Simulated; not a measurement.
# V4Zr2, a composed functional: a self-consistent calculation at fixed positions

Program: an electronic-structure code (development build), plane waves with its own PAW datasets. The cell matches entry 1527368 of the Crystallography Open Database, at 1.013 times its volume per atom.

## Input

Lengths are in Å, energies in eV and positions fractional. Keys for the starting density, mixing and convergence are left out.

```yaml
crystal:
  lattice:
    - [0.0, 3.74141812, 3.74141812]
    - [3.74141812, 0.0, 3.74141812]
    - [3.74141812, 3.74141812, 0.0]
  atoms:
    - { symbol: V, position: [0.625, 0.625, 0.625] }
    - { symbol: V, position: [0.125, 0.625, 0.625] }
    - { symbol: V, position: [0.625, 0.625, 0.125] }
    - { symbol: V, position: [0.625, 0.125, 0.625] }
    - { symbol: Zr, position: [0.0, 0.0, 0.0] }
    - { symbol: Zr, position: [0.25, 0.25, 0.25] }
kpoints:
  mp_grid: { grid: [4, 4, 4], shift: [0.0, 0.0, 0.0] }
magnetization:
  spin_polarized: false
scf:
  occupations: { method: fermi_dirac }
  lower_state_search: "off"
hamiltonian:
  pseudopotentials: { kind: paw }
  xc: { exchange: r2scan, correlation: pbe }
basis:
  ecutwfc: 500
```

## Result

- Free energy: -20055.0723 eV per cell, -3342.5121 eV per atom (its zero depends on the PAW datasets)
- Energy extrapolated to zero smearing: -20054.8353 eV per cell
- Valence electrons: 76
- k-points at the start of the run: 8
- Spin: not polarised

Electrons near each atom are the smooth valence density's integral over a sphere (radii in Å: V 1.40, Zr 1.40). The spheres may overlap, only waves up to 11 Å⁻¹ are summed, and the values aren't ionic charges.

| Atom | Electrons |
|---|---|
| V 1 | 12.28 |
| V 2 | 12.28 |
| V 3 | 12.28 |
| V 4 | 12.28 |
| Zr 5 | 9.97 |
| Zr 6 | 9.97 |

Long-wave Fourier components of the smooth valence density, as its integral over the cell times exp(-iG·r), in electrons:

| h k l | d, Å | Re | Im |
|---|---|---|---|
| 0 0 1 | 4.320 | -6.30 | 6.30 |
| 0 1 0 | 4.320 | -6.30 | 6.30 |
| 1 0 0 | 4.320 | -6.30 | 6.30 |
| 1 1 1 | 4.320 | -6.30 | -6.30 |
| 0 1 -1 | 2.646 | 10.0 | 0.00 |
| 1 0 -1 | 2.646 | 10.0 | 0.00 |
| 1 1 2 | 2.646 | 10.0 | 0.00 |
| 1 2 1 | 2.646 | 10.0 | 0.00 |
| 1 -1 0 | 2.646 | 10.0 | 0.00 |
| 2 1 1 | 2.646 | 10.0 | 0.00 |
| 1 1 -1 | 2.256 | 13.0 | -13.0 |
| 1 2 0 | 2.256 | 13.0 | 13.0 |
| 2 1 0 | 2.256 | 13.0 | 13.0 |
| 2 2 1 | 2.256 | 13.0 | -13.0 |

This state isn't known to be the ground state.
